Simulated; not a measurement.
# Ca2TlN2, PBE: a self-consistent calculation at fixed positions

Program: an electronic-structure code (development build), plane waves with its own PAW datasets. The cell is a known structure type with other elements put in, at an estimated volume. It was generated, and needn't be a real material.

## Input

Lengths are in Å, energies in eV and positions fractional. Keys for the starting density, mixing and convergence are left out.

```yaml
crystal:
  lattice:
    - [0.0, 4.032709, 0.0]
    - [4.032709, 0.0, 0.0]
    - [2.016355, 2.016355, -6.339959]
  atoms:
    - { symbol: Ca, position: [0.3443, 0.3443, 0.3114] }
    - { symbol: Ca, position: [0.6557, 0.6557, 0.6886] }
    - { symbol: Tl, position: [0.0, 0.0, 0.0] }
    - { symbol: "N", position: [0.1411, 0.1411, 0.7178] }
    - { symbol: "N", position: [0.8589, 0.8589, 0.2822] }
kpoints:
  mp_grid: { grid: [5, 5, 3], shift: [0.0, 0.0, 0.0] }
magnetization:
  spin_polarized: false
scf:
  occupations: { method: fermi_dirac }
  lower_state_search: "off"
hamiltonian:
  pseudopotentials: { kind: paw }
  xc: pbe
basis:
  ecutwfc: 420
```

## Result

- Free energy: -15844.6002 eV per cell, -3168.9200 eV per atom (its zero depends on the PAW datasets)
- Energy extrapolated to zero smearing: -15844.5719 eV per cell
- Valence electrons: 43
- k-points at the start of the run: 24
- Spin: not polarised

Electrons near each atom are the smooth valence density's integral over a sphere (radii in Å: Ca 1.40, Tl 1.40, N 1.02). The spheres may overlap, only waves up to 11 Å⁻¹ are summed, and the values aren't ionic charges.

| Atom | Electrons |
|---|---|
| Ca 1 | 8.37 |
| Ca 2 | 8.37 |
| Tl 3 | 12.36 |
| N 4 | 4.92 |
| N 5 | 4.92 |

Long-wave Fourier components of the smooth valence density, as its integral over the cell times exp(-iG·r), in electrons:

| h k l | d, Å | Re | Im |
|---|---|---|---|
| 0 0 1 | 6.340 | 2.72 | 0.00 |
| 0 1 1 | 3.843 | 6.25 | 0.00 |
| 1 0 1 | 3.843 | 6.25 | 0.00 |
| 0 1 0 | 3.843 | 6.25 | 0.00 |
| 1 0 0 | 3.843 | 6.25 | 0.00 |
| 0 0 2 | 3.170 | -7.85 | 0.00 |
| 0 1 2 | 2.918 | 11.2 | 0.00 |
| 0 1 -1 | 2.918 | 11.2 | 0.00 |
| 1 0 2 | 2.918 | 11.2 | 0.00 |
| 1 0 -1 | 2.918 | 11.2 | 0.00 |
| 1 1 1 | 2.852 | 23.8 | 0.00 |
| 1 -1 0 | 2.852 | 23.8 | 0.00 |
| 1 1 0 | 2.601 | 0.76 | 0.00 |
| 1 1 2 | 2.601 | 0.76 | 0.00 |

This state isn't known to be the ground state.
